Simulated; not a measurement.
# Tl2Ba3Cl2O5Ru, PBE: a self-consistent calculation at fixed positions

Program: an electronic-structure code (development build), plane waves with its own PAW datasets. The cell is a crystal's, with a point defect. It was generated, and needn't be a real material.

## Input

Lengths are in Å, energies in eV and positions fractional. Keys for the starting density, mixing and convergence are left out.

```yaml
crystal:
  lattice:
    - [0.015396, 4.4626, -0.041009]
    - [4.542444, 0.015396, -0.00433]
    - [2.291546, 2.358571, -12.785031]
  atoms:
    - { symbol: Tl, position: [0.586809, 0.571641, 0.829316] }
    - { symbol: Tl, position: [0.414822, 0.427099, 0.167702] }
    - { symbol: Ba, position: [0.01906, 0.011292, 0.996501] }
    - { symbol: Ba, position: [0.157926, 0.13452, 0.662299] }
    - { symbol: Ba, position: [0.835659, 0.817861, 0.33231] }
    - { symbol: Cl, position: [0.703427, 0.711967, 0.578271] }
    - { symbol: Cl, position: [0.292104, 0.297456, 0.415712] }
    - { symbol: O, position: [0.493242, 0.486746, 0.003761] }
    - { symbol: O, position: [0.584709, 0.107672, 0.819119] }
    - { symbol: O, position: [0.089468, 0.582768, 0.809824] }
    - { symbol: O, position: [0.408339, 0.922029, 0.181581] }
    - { symbol: O, position: [0.915185, 0.413055, 0.192576] }
    - { symbol: Ru, position: [0.743826, 0.186115, 0.525643] }
kpoints:
  mp_grid: { grid: [4, 4, 2], shift: [0.5, 0.0, 0.0] }
magnetization:
  spin_polarized: false
scf:
  occupations: { method: fermi_dirac, width: 0.1395 }
  lower_state_search: "off"
hamiltonian:
  pseudopotentials: { kind: paw }
  xc: pbe
basis:
  ecutwfc: 420
```

## Result

- Free energy: -51614.6346 eV per cell, -3970.3565 eV per atom (its zero depends on the PAW datasets)
- Energy extrapolated to zero smearing: -51614.4756 eV per cell
- Valence electrons: 116
- k-points at the start of the run: 16
- Spin: not polarised

Electrons near each atom are the smooth valence density's integral over a sphere (radii in Å: Tl 1.40, Ba 1.40, Cl 1.28, O 0.95, Ru 1.40). The spheres may overlap, only waves up to 11 Å⁻¹ are summed, and the values aren't ionic charges.

| Atom | Electrons |
|---|---|
| Tl 1 | 11.34 |
| Tl 2 | 11.37 |
| Ba 3 | 7.27 |
| Ba 4 | 7.46 |
| Ba 5 | 7.36 |
| Cl 6 | 6.48 |
| Cl 7 | 6.24 |
| O 8 | 5.59 |
| O 9 | 5.53 |
| O 10 | 5.54 |
| O 11 | 5.53 |
| O 12 | 5.54 |
| Ru 13 | 15.36 |

Long-wave Fourier components of the smooth valence density, as its integral over the cell times exp(-iG·r), in electrons:

| h k l | d, Å | Re | Im |
|---|---|---|---|
| 0 0 1 | 12.761 | 0.15 | 2.24 |
| 0 0 2 | 6.380 | -1.96 | -4.53 |
| 0 1 1 | 4.473 | -14.7 | 11.6 |
| 0 1 0 | 4.471 | -8.22 | -12.6 |
| 1 0 1 | 4.409 | -14.8 | -13.5 |
| 1 0 0 | 4.381 | -12.8 | 11.5 |
| 0 0 3 | 4.254 | -27.4 | 6.05 |
| 0 1 2 | 4.010 | 0.69 | -14.0 |
| 0 1 -1 | 4.004 | -11.0 | 7.63 |
| 1 0 2 | 3.982 | -1.84 | 11.0 |
| 1 0 -1 | 3.922 | -1.47 | -12.7 |
| 0 1 3 | 3.396 | 11.8 | 12.6 |
| 1 0 3 | 3.391 | 4.87 | -9.15 |
| 0 1 -2 | 3.390 | 16.0 | -7.29 |

This state isn't known to be the ground state.
